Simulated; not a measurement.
# Ba2Li2Ag2Te6, r2SCAN: a self-consistent calculation at fixed positions

Program: an electronic-structure code (development build), plane waves with its own PAW datasets. The cell is a slab in vacuum. It was generated, and needn't be a real material.

## Input

Lengths are in Å, energies in eV and positions fractional. Keys for the starting density, mixing and convergence are left out.

```yaml
crystal:
  lattice:
    - [4.356577, 0.0, 0.0]
    - [2.113076, 7.520935, 0.0]
    - [0.0, 0.0, 26.43535394]
  atoms:
    - { symbol: Ba, position: [0.779736, 0.493912, 0.32512399] }
    - { symbol: Ba, position: [0.331332, 0.530019, 0.54552653] }
    - { symbol: Li, position: [0.975528, 0.02648, 0.43819024] }
    - { symbol: Li, position: [0.038963, 0.055528, 0.65791933] }
    - { symbol: Ag, position: [0.455514, 0.052836, 0.32649207] }
    - { symbol: Ag, position: [0.564166, 0.97346, 0.54830508] }
    - { symbol: Te, position: [0.419657, 0.272161, 0.4142456] }
    - { symbol: Te, position: [0.663816, 0.764944, 0.63225441] }
    - { symbol: Te, position: [0.701908, 0.753328, 0.45249636] }
    - { symbol: Te, position: [0.402711, 0.323909, 0.6784609] }
    - { symbol: Te, position: [0.111656, 0.849495, 0.3215391] }
    - { symbol: Te, position: [0.943069, 0.19874, 0.54281728] }
kpoints:
  mp_grid: { grid: [4, 3, 1], shift: [0.0, 0.5, 0.0] }
magnetization:
  spin_polarized: false
scf:
  occupations: { method: methfessel_paxton, width: 0.0171 }
  lower_state_search: "off"
hamiltonian:
  pseudopotentials: { kind: paw }
  xc: r2scan
efield:
  axis: 3
  dipole_correction: true
basis:
  ecutwfc: 500
```

## Result

- Free energy: -69522.8820 eV per cell, -5793.5735 eV per atom (its zero depends on the PAW datasets)
- Energy extrapolated to zero smearing: -69522.8815 eV per cell
- Valence electrons: 160
- k-points at the start of the run: 7
- Spin: not polarised

Electrons near each atom are the smooth valence density's integral over a sphere (radii in Å: Ba 1.40, Li 1.40, Ag 1.40, Te 1.40). The spheres may overlap, only waves up to 11 Å⁻¹ are summed, and the values aren't ionic charges.

| Atom | Electrons |
|---|---|
| Ba 1 | 7.31 |
| Ba 2 | 7.34 |
| Li 3 | 2.53 |
| Li 4 | 2.34 |
| Ag 5 | 18.11 |
| Ag 6 | 18.04 |
| Te 7 | 14.08 |
| Te 8 | 14.03 |
| Te 9 | 14.05 |
| Te 10 | 13.91 |
| Te 11 | 14.22 |
| Te 12 | 14.16 |

Long-wave Fourier components of the smooth valence density, as its integral over the cell times exp(-iG·r), in electrons:

| h k l | d, Å | Re | Im |
|---|---|---|---|
| 0 0 1 | 26.435 | -114 | -12.6 |
| 0 0 2 | 13.218 | 20.7 | 5.62 |
| 0 0 3 | 8.812 | 33.3 | 15.3 |
| 0 1 0 | 7.521 | 29.6 | -3.14 |
| 0 1 1 | 7.234 | -15.3 | -12.3 |
| 0 1 -1 | 7.234 | -27.8 | 16.1 |
| 0 0 4 | 6.609 | -17.1 | -27.1 |
| 0 1 2 | 6.537 | 4.69 | 7.27 |
| 0 1 -2 | 6.537 | 5.85 | -7.58 |
| 0 1 3 | 5.721 | -5.55 | 16.5 |
| 0 1 -3 | 5.721 | 13.7 | -15.3 |
| 0 0 5 | 5.287 | -22.7 | 18.2 |
| 0 1 4 | 4.965 | 6.26 | -33.8 |
| 0 1 -4 | 4.965 | -6.48 | 29.1 |

This state isn't known to be the ground state.
